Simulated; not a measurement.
# Bi4Pd2, PBEsol with spin-orbit coupling: a self-consistent calculation at fixed positions

Program: an electronic-structure code (development build), plane waves with its own PAW datasets. The cell is strained, with displaced atoms. It was generated, and needn't be a real material.

## Input

Lengths are in Å, energies in eV and positions fractional. Keys for the starting density, mixing and convergence are left out.

```yaml
crystal:
  lattice:
    - [0.007747, 4.208814, 0.083354]
    - [6.198865, -2.092795, -0.056791]
    - [1.21457, -0.10619, -5.344095]
  atoms:
    - { symbol: Bi, position: [0.166259, 0.315325, 0.66743] }
    - { symbol: Bi, position: [0.846315, 0.698578, 0.320679] }
    - { symbol: Bi, position: [0.568891, 0.141174, 0.202054] }
    - { symbol: Bi, position: [0.431919, 0.862664, 0.789837] }
    - { symbol: Pd, position: [0.216364, 0.454488, 0.184666] }
    - { symbol: Pd, position: [0.766939, 0.541114, 0.824893] }
kpoints:
  mp_grid: { grid: [5, 3, 4], shift: [0.0, 0.0, 0.0] }
magnetization:
  noncollinear: true
  spin_orbit: true
scf:
  occupations: { method: fermi_dirac }
hamiltonian:
  pseudopotentials: { kind: paw_fr }
  xc: pbesol
basis:
  ecutwfc: 420
```

## Result

- Free energy: -62949.9784 eV per cell, -10491.6631 eV per atom (its zero depends on the PAW datasets)
- Energy extrapolated to zero smearing: -62949.9438 eV per cell
- Valence electrons: 96
- k-points at the start of the run: 31
- Spin: spinor wavefunctions, with every site's spin moment under 0.01 μB

Electrons near each atom are the smooth valence density's integral over a sphere (radii in Å: Bi 1.40, Pd 1.40). The spheres may overlap, only waves up to 11 Å⁻¹ are summed, and the values aren't ionic charges.

| Atom | Electrons |
|---|---|
| Bi 1 | 12.96 |
| Bi 2 | 12.93 |
| Bi 3 | 12.92 |
| Bi 4 | 12.90 |
| Pd 5 | 17.48 |
| Pd 6 | 17.45 |

Long-wave Fourier components of the smooth valence density, as its integral over the cell times exp(-iG·r), in electrons:

| h k l | d, Å | Re | Im |
|---|---|---|---|
| 0 1 0 | 6.045 | -23.8 | -0.23 |
| 0 0 1 | 5.338 | 8.72 | -0.64 |
| 0 1 1 | 4.538 | -9.80 | 0.01 |
| 1 0 0 | 3.988 | -3.15 | -0.15 |
| 1 -1 0 | 3.957 | -3.04 | 0.00 |
| 0 1 -1 | 3.619 | 0.38 | 0.17 |
| 1 -1 -1 | 3.363 | -10.8 | -1.79 |
| 1 0 1 | 3.252 | -9.27 | -0.41 |
| 1 0 -1 | 3.141 | -4.06 | 3.48 |
| 0 2 0 | 3.022 | 5.46 | 1.66 |
| 1 -1 1 | 3.022 | -3.98 | -0.83 |
| 1 1 0 | 2.928 | -28.6 | 0.67 |
| 0 2 1 | 2.926 | -0.14 | 0.12 |
| 1 -2 0 | 2.892 | -26.9 | -0.99 |

This state isn't known to be the ground state.
